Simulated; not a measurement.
# Cu4Er4As8, a composed functional: a self-consistent calculation at fixed positions

Program: an electronic-structure code (development build), plane waves with its own PAW datasets. The cell is a known structure type with other elements put in, at an estimated volume. It was generated, and needn't be a real material.

## Input

Lengths are in Å, energies in eV and positions fractional. Keys for the starting density, mixing and convergence are left out.

```yaml
crystal:
  lattice:
    - [6.416771, 0.0, 0.0]
    - [0.0, 7.145714, 0.0]
    - [-0.850446, 0.0, 6.773788]
  atoms:
    - { symbol: Cu, position: [0.07, 0.66155, 0.04945] }
    - { symbol: Cu, position: [0.93, 0.16155, 0.45055] }
    - { symbol: Cu, position: [0.93, 0.33845, 0.95055] }
    - { symbol: Cu, position: [0.07, 0.83845, 0.54945] }
    - { symbol: Er, position: [0.30684, 0.04823, 0.19759] }
    - { symbol: Er, position: [0.69316, 0.54823, 0.30241] }
    - { symbol: Er, position: [0.69316, 0.95177, 0.80241] }
    - { symbol: Er, position: [0.30684, 0.45177, 0.69759] }
    - { symbol: As, position: [0.09977, 0.39107, 0.28075] }
    - { symbol: As, position: [0.90023, 0.89107, 0.21925] }
    - { symbol: As, position: [0.90023, 0.60893, 0.71925] }
    - { symbol: As, position: [0.09977, 0.10893, 0.78075] }
    - { symbol: As, position: [0.58173, 0.27585, 0.00026] }
    - { symbol: As, position: [0.41827, 0.77585, 0.49974] }
    - { symbol: As, position: [0.41827, 0.72415, 0.99974] }
    - { symbol: As, position: [0.58173, 0.22415, 0.50026] }
kpoints:
  mp_grid: { grid: [3, 3, 3], shift: [0.5, 0.0, 0.0] }
magnetization:
  spin_polarized: false
scf:
  occupations: { method: fermi_dirac }
  lower_state_search: "off"
hamiltonian:
  pseudopotentials: { kind: paw }
  xc: { exchange: { b88: 0.48, rpbe: 0.52 }, correlation: lda }
basis:
  ecutwfc: 420
```

## Result

- Free energy: -114618.3119 eV per cell, -7163.6445 eV per atom (its zero depends on the PAW datasets)
- Energy extrapolated to zero smearing: -114617.3435 eV per cell
- Valence electrons: 284
- k-points at the start of the run: 10
- Spin: not polarised

Electrons near each atom are the smooth valence density's integral over a sphere (radii in Å: Cu 1.40, Er 1.40, As 1.40). The spheres may overlap, only waves up to 11 Å⁻¹ are summed, and the values aren't ionic charges.

| Atom | Electrons |
|---|---|
| Cu 1 | 18.84 |
| Cu 2 | 18.84 |
| Cu 3 | 18.84 |
| Cu 4 | 18.84 |
| Er 5 | 20.12 |
| Er 6 | 20.12 |
| Er 7 | 20.12 |
| Er 8 | 20.12 |
| As 9 | 14.25 |
| As 10 | 14.25 |
| As 11 | 14.25 |
| As 12 | 14.25 |
| As 13 | 14.19 |
| As 14 | 14.19 |
| As 15 | 14.19 |
| As 16 | 14.19 |

Long-wave Fourier components of the smooth valence density, as the integral over the cell of the density times exp(-iG·r), in electrons:

| h k l | d, Å | Re | Im |
|---|---|---|---|
| 1 0 0 | 6.367 | 33.4 | 0.00 |
| 0 1 1 | 4.916 | -12.1 | 0.00 |
| 0 1 -1 | 4.916 | -12.1 | 0.00 |
| 1 1 0 | 4.754 | 9.95 | 0.00 |
| 1 -1 0 | 4.754 | -9.95 | 0.00 |
| 1 1 -1 | 4.073 | 7.78 | 0.00 |
| 1 -1 -1 | 4.073 | 7.78 | 0.00 |
| 1 1 1 | 3.731 | -54.9 | 0.00 |
| 1 -1 1 | 3.731 | -54.9 | 0.00 |
| 0 2 0 | 3.573 | -8.36 | 0.00 |
| 0 0 2 | 3.387 | 3.58 | 0.00 |
| 2 0 0 | 3.183 | 27.3 | 0.00 |
| 0 2 1 | 3.160 | -8.54 | 0.00 |
| 0 2 -1 | 3.160 | 8.54 | 0.00 |

This state isn't known to be the ground state. Spin polarisation was switched off, and a magnetic state may lie much lower.
